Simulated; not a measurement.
# Cr, a composed functional: a self-consistent calculation at fixed positions

Program: an electronic-structure code (development build), plane waves with its own PAW datasets. The cell is a known structure type with other elements put in, then strained and with its atoms displaced. It was generated, and needn't be a real material.

## Input

Lengths are in Å, energies in eV and positions fractional. Keys for the starting density, mixing and convergence are left out.

```yaml
crystal:
  lattice:
    - [-1.332428, 1.452168, 1.462521]
    - [1.406272, -1.485138, 1.569335]
    - [1.351438, 1.504148, -1.495491]
  atoms:
    - { symbol: Cr, position: [0.939448, 0.959764, 0.94776] }
kpoints:
  mp_grid: { grid: [8, 8, 9], shift: [0.0, 0.0, 0.5] }
magnetization:
  spin_polarized: false
scf:
  occupations: { method: methfessel_paxton, width: 0.0191 }
  lower_state_search: "off"
hamiltonian:
  pseudopotentials: { kind: paw }
  xc: { exchange: { rpbe: 0.88, b88: 0.12 }, correlation: pbe }
basis:
  ecutwfc: 420
```

## Result

- Free energy: -3382.3558 eV per cell, -3382.3558 eV per atom (its zero depends on the PAW datasets)
- Energy extrapolated to zero smearing: -3382.3558 eV per cell
- Valence electrons: 14
- k-points at the start of the run: 290
- Spin: not polarised

Electrons near each atom are the smooth valence density's integral over a sphere (radii in Å: Cr 1.40). The spheres may overlap, only waves up to 11 Å⁻¹ are summed, and the values aren't ionic charges.

| Atom | Electrons |
|---|---|
| Cr 1 | 13.79 |

Long-wave Fourier components of the smooth valence density, as its integral over the cell times exp(-iG·r), in electrons:

| h k l | d, Å | Re | Im |
|---|---|---|---|
| 0 1 -1 | 2.139 | 7.01 | -0.53 |
| 0 1 0 | 2.092 | 6.64 | 1.72 |
| 1 0 0 | 2.092 | 6.36 | 2.54 |
| 0 0 1 | 2.030 | 6.28 | 2.14 |
| 1 -1 0 | 2.001 | 6.47 | 0.83 |
| 1 0 -1 | 1.988 | 6.46 | 0.34 |
| 1 1 -1 | 1.514 | 4.28 | 1.35 |
| 1 -1 1 | 1.478 | 3.87 | 1.90 |
| 1 -1 -1 | 1.377 | 3.71 | -0.75 |
| 0 2 -1 | 1.239 | 3.04 | 0.55 |
| 1 1 0 | 1.227 | 2.43 | 1.78 |
| 1 -2 1 | 1.210 | 2.84 | 0.58 |
| 1 0 1 | 1.204 | 2.17 | 1.86 |
| 1 1 -2 | 1.201 | 2.86 | -0.07 |

This state isn't known to be the ground state.
